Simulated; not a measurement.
# In4Ce2, a composed functional: a self-consistent calculation at fixed positions

Program: an electronic-structure code (development build), plane waves with its own PAW datasets. The cell is a known structure type with other elements put in, at an estimated volume. It was generated, and needn't be a real material.

## Input

Lengths are in Å, energies in eV and positions fractional. Keys for the starting density, mixing and convergence are left out.

```yaml
crystal:
  lattice:
    - [0.0, 4.461797, 0.0]
    - [4.461797, 0.0, 0.0]
    - [2.230898, 2.230898, -7.515107]
  atoms:
    - { symbol: In, position: [0.415, 0.415, 0.17] }
    - { symbol: In, position: [0.165, 0.665, 0.67] }
    - { symbol: In, position: [0.335, 0.835, 0.33] }
    - { symbol: In, position: [0.585, 0.585, 0.83] }
    - { symbol: Ce, position: [0.0, 0.0, 0.0] }
    - { symbol: Ce, position: [0.75, 0.25, 0.5] }
kpoints:
  mp_grid: { grid: [4, 4, 3], shift: [0.0, 0.0, 0.0] }
magnetization:
  spin_polarized: false
scf:
  occupations: { method: methfessel_paxton, width: 0.017 }
  lower_state_search: "off"
hamiltonian:
  pseudopotentials: { kind: paw }
  xc: { exchange: rpbe, correlation: vwn5 }
basis:
  ecutwfc: 420
```

## Result

- Free energy: -35952.6165 eV per cell, -5992.1028 eV per atom (its zero depends on the PAW datasets)
- Energy extrapolated to zero smearing: -35952.6164 eV per cell
- Valence electrons: 76
- k-points at the start of the run: 17
- Spin: not polarised

Electrons near each atom are the smooth valence density's integral over a sphere (radii in Å: In 1.40, Ce 1.40). The spheres may overlap, only waves up to 11 Å⁻¹ are summed, and the values aren't ionic charges.

| Atom | Electrons |
|---|---|
| In 1 | 11.92 |
| In 2 | 11.92 |
| In 3 | 11.92 |
| In 4 | 11.92 |
| Ce 5 | 9.35 |
| Ce 6 | 9.35 |

Long-wave Fourier components of the smooth valence density, as the integral over the cell of the density times exp(-iG·r), in electrons:

| h k l | d, Å | Re | Im |
|---|---|---|---|
| 0 1 0 | 4.277 | -9.53 | 9.53 |
| 0 1 1 | 4.277 | -9.53 | -9.53 |
| 1 0 0 | 4.277 | -9.53 | -9.53 |
| 1 0 1 | 4.277 | -9.53 | 9.53 |
| 0 0 2 | 3.758 | -6.90 | 0.00 |
| 0 1 2 | 3.332 | 5.81 | -5.81 |
| 0 1 -1 | 3.332 | 5.81 | 5.81 |
| 1 0 2 | 3.332 | 5.81 | 5.81 |
| 1 0 -1 | 3.332 | 5.81 | -5.81 |
| 1 -1 1 | 2.909 | 22.8 | 0.00 |
| 1 -1 -1 | 2.909 | 22.8 | 0.00 |
| 1 1 0 | 2.909 | 22.8 | 0.00 |
| 1 1 2 | 2.909 | 22.8 | 0.00 |
| 0 1 3 | 2.493 | 14.4 | 14.4 |

This state isn't known to be the ground state. Spin polarisation was switched off, and a magnetic state may lie much lower.
